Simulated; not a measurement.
# V2Cl2O2, PBE: a self-consistent calculation at fixed positions

Program: an electronic-structure code (development build), plane waves with its own PAW datasets. The cell matches entry 2106692 of the Crystallography Open Database, at 0.964 times its volume per atom.

## Input

Lengths are in Å, energies in eV and positions fractional. Keys for the starting density, mixing and convergence are left out.

```yaml
crystal:
  lattice:
    - [3.73395431, 0.0, 0.0]
    - [0.0, 3.25980138, 0.0]
    - [0.0, 0.0, 7.81364512]
  atoms:
    - { symbol: V, position: [0.0, 0.5, 0.1148] }
    - { symbol: V, position: [0.5, 0.0, 0.8852] }
    - { symbol: Cl, position: [0.0, 0.0, 0.3279] }
    - { symbol: Cl, position: [0.5, 0.5, 0.6721] }
    - { symbol: O, position: [0.0, 0.0, 0.9542] }
    - { symbol: O, position: [0.5, 0.5, 0.0458] }
kpoints:
  mp_grid: { grid: [5, 6, 3], shift: [0.0, 0.0, 0.5] }
magnetization:
  spin_polarized: true
scf:
  occupations: { method: fermi_dirac, width: 0.0422 }
hamiltonian:
  pseudopotentials: { kind: paw }
  xc: pbe
basis:
  ecutwfc: 420
```

## Result

- Free energy: -9124.3882 eV per cell, -1520.7314 eV per atom (its zero depends on the PAW datasets)
- Energy extrapolated to zero smearing: -9124.3737 eV per cell
- Valence electrons: 52
- k-points at the start of the run: 24
- Spin: collinear
- Total spin moment of the cell: about 4.0 μB

Electrons near each atom are the smooth valence density's integral over a sphere (radii in Å: V 1.40, Cl 1.28, O 0.95). The spheres may overlap, only waves up to 11 Å⁻¹ are summed, and the values aren't ionic charges. The spin moments are the program's own, from other spheres that don't overlap.

| Atom | Electrons | Spin moment, μB |
|---|---|---|
| V 1 | 12.79 | 1.48 |
| V 2 | 12.79 | 1.48 |
| Cl 3 | 6.29 | 0.00 |
| Cl 4 | 6.29 | 0.00 |
| O 5 | 5.79 | -0.01 |
| O 6 | 5.79 | -0.01 |

Long-wave Fourier components of the smooth valence density, as its integral over the cell times exp(-iG·r), in electrons:

| h k l | d, Å | Re | Im |
|---|---|---|---|
| 0 0 1 | 7.814 | 23.0 | 0.00 |
| 0 0 2 | 3.907 | 5.73 | 0.00 |
| 1 0 1 | 3.369 | 0.00 | -16.2 |
| 1 0 -1 | 3.369 | 0.00 | 16.2 |
| 0 1 1 | 3.009 | 0.00 | 7.20 |
| 0 1 -1 | 3.009 | 0.00 | -7.20 |
| 1 0 2 | 2.699 | 0.00 | -5.89 |
| 1 0 -2 | 2.699 | 0.00 | 5.89 |
| 0 0 3 | 2.604 | 2.46 | 0.00 |
| 0 1 2 | 2.503 | 0.00 | 22.7 |
| 0 1 -2 | 2.503 | 0.00 | -22.7 |
| 1 1 0 | 2.456 | -1.56 | 0.00 |
| 1 -1 0 | 2.456 | -1.56 | 0.00 |
| 1 1 1 | 2.343 | -5.19 | 0.00 |

This state isn't known to be the ground state.
